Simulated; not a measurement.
# Si2NdNi2, r2SCAN: a self-consistent calculation at fixed positions

Program: an electronic-structure code (development build), plane waves with its own PAW datasets. The cell matches entry 1526937 of the Crystallography Open Database, at 1.030 times its volume per atom.

## Input

Lengths are in Å, energies in eV and positions fractional. Keys for the starting density, mixing and convergence are left out.

```yaml
crystal:
  lattice:
    - [0.0, 4.067553, 0.0]
    - [4.067553, 0.0, 0.0]
    - [2.033777, 2.033777, -4.848649]
  atoms:
    - { symbol: Si, position: [0.372, 0.372, 0.256] }
    - { symbol: Si, position: [0.628, 0.628, 0.744] }
    - { symbol: Nd, position: [0.0, 0.0, 0.0] }
    - { symbol: Ni, position: [0.25, 0.75, 0.5] }
    - { symbol: Ni, position: [0.75, 0.25, 0.5] }
kpoints:
  mp_grid: { grid: [5, 5, 4], shift: [0.5, 0.5, 0.5] }
magnetization:
  spin_polarized: false
scf:
  occupations: { method: gaussian, width: 0.0174 }
  lower_state_search: standard
hamiltonian:
  pseudopotentials: { kind: paw }
  xc: r2scan
basis:
  ecutwfc: 500
```

## Result

- Free energy: -20315.0049 eV per cell, -4063.0010 eV per atom (its zero depends on the PAW datasets)
- Energy extrapolated to zero smearing: -20315.0041 eV per cell
- Valence electrons: 58
- k-points at the start of the run: 30
- Spin: not polarised

Electrons near each atom are the smooth valence density's integral over a sphere (radii in Å: Si 1.40, Nd 1.40, Ni 1.38). The spheres may overlap, only waves up to 11 Å⁻¹ are summed, and the values aren't ionic charges.

| Atom | Electrons |
|---|---|
| Si 1 | 3.59 |
| Si 2 | 3.59 |
| Nd 3 | 11.53 |
| Ni 4 | 17.88 |
| Ni 5 | 17.88 |

Long-wave Fourier components of the smooth valence density, as its integral over the cell times exp(-iG·r), in electrons:

| h k l | d, Å | Re | Im |
|---|---|---|---|
| 0 0 1 | 4.849 | -22.2 | 0.00 |
| 0 1 0 | 3.751 | 5.81 | 0.00 |
| 0 1 1 | 3.751 | 5.81 | 0.00 |
| 1 0 0 | 3.751 | 5.81 | 0.00 |
| 1 0 1 | 3.751 | 5.81 | 0.00 |
| 1 1 1 | 2.876 | -18.8 | 0.00 |
| 1 -1 0 | 2.876 | -18.8 | 0.00 |
| 0 1 2 | 2.531 | 5.90 | 0.00 |
| 0 1 -1 | 2.531 | 5.90 | 0.00 |
| 1 0 2 | 2.531 | 5.90 | 0.00 |
| 1 0 -1 | 2.531 | 5.90 | 0.00 |
| 1 1 0 | 2.474 | 29.3 | 0.00 |
| 1 1 2 | 2.474 | 29.3 | 0.00 |
| 1 -1 1 | 2.474 | 29.3 | 0.00 |

This state isn't known to be the ground state.
